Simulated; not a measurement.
# Cl2N2Hf2, a composed functional: a self-consistent calculation at fixed positions

Program: an electronic-structure code (development build), plane waves with its own PAW datasets. The cell is a known structure type with other elements put in, then strained and with its atoms displaced. It was generated, and needn't be a real material.

## Input

Lengths are in Å, energies in eV and positions fractional. Keys for the starting density, mixing and convergence are left out.

```yaml
crystal:
  lattice:
    - [3.864353, -0.02205, -0.008428]
    - [-0.019074, 3.290806, 0.015335]
    - [-0.017696, 0.037226, 8.244238]
  atoms:
    - { symbol: Cl, position: [0.26955, 0.2215, 0.329449] }
    - { symbol: Cl, position: [0.742098, 0.756471, 0.660629] }
    - { symbol: "N", position: [0.229557, 0.282196, 0.96438] }
    - { symbol: "N", position: [0.755514, 0.741651, 0.028959] }
    - { symbol: Hf, position: [0.247113, 0.735445, 0.099128] }
    - { symbol: Hf, position: [0.722323, 0.263132, 0.885783] }
kpoints:
  mp_grid: { grid: [5, 6, 3], shift: [0.0, 0.0, 0.5] }
magnetization:
  spin_polarized: false
scf:
  occupations: { method: fermi_dirac }
  lower_state_search: "off"
hamiltonian:
  pseudopotentials: { kind: paw }
  xc: { exchange: { rpw86: 0.17, rpbe: 0.83 }, correlation: pbe }
basis:
  ecutwfc: 420
```

## Result

- Free energy: -34438.8915 eV per cell, -5739.8153 eV per atom (its zero depends on the PAW datasets)
- Energy extrapolated to zero smearing: -34438.8915 eV per cell
- Valence electrons: 76
- k-points at the start of the run: 46
- Spin: not polarised

Electrons near each atom are the smooth valence density's integral over a sphere (radii in Å: Cl 1.28, N 1.02, Hf 1.40). The spheres may overlap, only waves up to 11 Å⁻¹ are summed, and the values aren't ionic charges.

| Atom | Electrons |
|---|---|
| Cl 1 | 6.33 |
| Cl 2 | 6.34 |
| N 3 | 5.41 |
| N 4 | 5.35 |
| Hf 5 | 24.99 |
| Hf 6 | 24.80 |

Long-wave Fourier components of the smooth valence density, as its integral over the cell times exp(-iG·r), in electrons:

| h k l | d, Å | Re | Im |
|---|---|---|---|
| 0 0 1 | 8.244 | 41.0 | 1.77 |
| 0 0 2 | 4.122 | 12.5 | 0.94 |
| 1 0 0 | 3.864 | -3.23 | -0.25 |
| 1 0 -1 | 3.505 | 27.9 | 0.47 |
| 1 0 1 | 3.493 | -30.3 | -3.49 |
| 0 1 0 | 3.291 | -3.29 | 0.13 |
| 0 1 1 | 3.066 | 13.2 | 0.30 |
| 0 1 -1 | 3.046 | -20.5 | 1.52 |
| 1 0 -2 | 2.825 | 24.5 | 0.52 |
| 1 0 2 | 2.813 | -23.5 | -5.84 |
| 0 0 3 | 2.748 | -2.17 | -1.06 |
| 0 1 2 | 2.583 | 35.7 | 3.45 |
| 0 1 -2 | 2.560 | -38.8 | 3.11 |
| 1 -1 0 | 2.520 | -19.1 | -2.57 |

This state isn't known to be the ground state.
